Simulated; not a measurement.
# CdBa2, PBE: a self-consistent calculation at fixed positions

Program: an electronic-structure code (development build), plane waves with its own PAW datasets. The cell is strained, with displaced atoms. It was generated, and needn't be a real material.

## Input

Lengths are in Å, energies in eV and positions fractional. Keys for the starting density, mixing and convergence are left out.

```yaml
crystal:
  lattice:
    - [-0.06297, 4.385999, 0.095197]
    - [4.258669, -0.06297, 0.025755]
    - [2.05203, 1.992157, -7.596198]
  atoms:
    - { symbol: Cd, position: [0.983189, 0.985226, 0.99541] }
    - { symbol: Ba, position: [0.377848, 0.352624, 0.263953] }
    - { symbol: Ba, position: [0.630761, 0.623473, 0.733059] }
kpoints:
  mp_grid: { grid: [4, 5, 3], shift: [0.0, 0.0, 0.0] }
magnetization:
  spin_polarized: false
scf:
  occupations: { method: gaussian, width: 0.1983 }
  lower_state_search: "off"
hamiltonian:
  pseudopotentials: { kind: paw }
  xc: pbe
basis:
  ecutwfc: 420
```

## Result

- Free energy: -20154.2500 eV per cell, -6718.0833 eV per atom (its zero depends on the PAW datasets)
- Energy extrapolated to zero smearing: -20154.2119 eV per cell
- Valence electrons: 40
- k-points at the start of the run: 31
- Spin: not polarised

Electrons near each atom are the smooth valence density's integral over a sphere (radii in Å: Cd 1.40, Ba 1.40). The spheres may overlap, only waves up to 11 Å⁻¹ are summed, and the values aren't ionic charges.

| Atom | Electrons |
|---|---|
| Cd 1 | 18.70 |
| Ba 2 | 7.34 |
| Ba 3 | 7.34 |

Long-wave Fourier components of the smooth valence density, as its integral over the cell times exp(-iG·r), in electrons:

| h k l | d, Å | Re | Im |
|---|---|---|---|
| 0 0 1 | 7.651 | 17.1 | 0.53 |
| 1 0 0 | 4.262 | 8.47 | 1.92 |
| 1 0 1 | 4.164 | 9.05 | 2.28 |
| 0 1 0 | 4.115 | 8.98 | 0.96 |
| 0 1 1 | 4.088 | 8.68 | 1.33 |
| 0 0 2 | 3.825 | 5.88 | 0.71 |
| 1 0 -1 | 3.398 | 20.9 | 0.89 |
| 0 1 -1 | 3.289 | 20.6 | 1.33 |
| 1 0 2 | 3.253 | 20.4 | 2.26 |
| 0 1 2 | 3.248 | 20.0 | 2.69 |
| 1 -1 0 | 3.099 | 20.9 | -0.56 |
| 1 1 1 | 3.009 | 20.0 | 3.44 |
| 1 -1 -1 | 2.894 | 12.7 | -0.17 |
| 1 -1 1 | 2.851 | 11.9 | 0.64 |

This state isn't known to be the ground state.
